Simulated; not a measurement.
# Ba6Sn2O2, a composed functional: a self-consistent calculation at fixed positions

Program: an electronic-structure code (development build), plane waves with its own PAW datasets. The cell is a slab in vacuum. It was generated, and needn't be a real material.

## Input

Lengths are in Å, energies in eV and positions fractional. Keys for the starting density, mixing and convergence are left out.

```yaml
crystal:
  lattice:
    - [5.315922, 0.0, 0.0]
    - [0.082981, -7.656881, 0.0]
    - [0.0, 0.0, 22.68227444]
  atoms:
    - { symbol: Ba, position: [0.536716, 0.113941, 0.3816866] }
    - { symbol: Ba, position: [0.487851, 0.678063, 0.53713934] }
    - { symbol: Ba, position: [0.952872, 0.380403, 0.45336839] }
    - { symbol: Ba, position: [0.975847, 0.893044, 0.62525804] }
    - { symbol: Ba, position: [0.038883, 0.882329, 0.4660033] }
    - { symbol: Ba, position: [0.005205, 0.399355, 0.61829513] }
    - { symbol: Sn, position: [0.503067, 0.628429, 0.37685347] }
    - { symbol: Sn, position: [0.440793, 0.154418, 0.53639261] }
    - { symbol: O, position: [0.997904, 0.118023, 0.37474196] }
    - { symbol: O, position: [0.993096, 0.628658, 0.54807424] }
kpoints:
  mp_grid: { grid: [4, 3, 1], shift: [0.5, 0.0, 0.0] }
magnetization:
  spin_polarized: false
scf:
  occupations: { method: fermi_dirac }
  lower_state_search: "off"
hamiltonian:
  pseudopotentials: { kind: paw }
  xc: { exchange: r2scan, correlation: pbe }
efield:
  axis: 3
  dipole_correction: true
basis:
  ecutwfc: 500
```

## Result

- Free energy: -49002.0356 eV per cell, -4900.2036 eV per atom (its zero depends on the PAW datasets)
- Energy extrapolated to zero smearing: -49001.9178 eV per cell
- Valence electrons: 100
- k-points at the start of the run: 6
- Spin: not polarised

Electrons near each atom are the smooth valence density's integral over a sphere (radii in Å: Ba 1.40, Sn 1.40, O 0.95). The spheres may overlap, only waves up to 11 Å⁻¹ are summed, and the values aren't ionic charges.

| Atom | Electrons |
|---|---|
| Ba 1 | 7.40 |
| Ba 2 | 7.45 |
| Ba 3 | 7.40 |
| Ba 4 | 7.37 |
| Ba 5 | 7.44 |
| Ba 6 | 7.42 |
| Sn 7 | 12.12 |
| Sn 8 | 12.26 |
| O 9 | 5.59 |
| O 10 | 5.70 |

Long-wave Fourier components of the smooth valence density, as the integral over the cell of the density times exp(-iG·r), in electrons:

| h k l | d, Å | Re | Im |
|---|---|---|---|
| 0 0 1 | 22.682 | -83.0 | -4.82 |
| 0 0 2 | 11.341 | 42.8 | 5.78 |
| 0 1 0 | 7.657 | 1.06 | 1.19 |
| 0 0 3 | 7.561 | -2.92 | -0.85 |
| 0 1 1 | 7.255 | -2.21 | -1.72 |
| 0 1 -1 | 7.255 | 0.48 | 0.27 |
| 0 1 2 | 6.346 | 2.34 | 1.44 |
| 0 1 -2 | 6.346 | -1.41 | -1.71 |
| 0 0 4 | 5.671 | -17.8 | -8.24 |
| 0 1 3 | 5.380 | -1.91 | -1.06 |
| 0 1 -3 | 5.380 | 1.20 | 2.09 |
| 1 0 0 | 5.316 | 1.52 | -1.68 |
| 1 0 1 | 5.175 | 0.90 | 13.5 |
| 1 0 -1 | 5.175 | -2.95 | -8.92 |

This state isn't known to be the ground state.
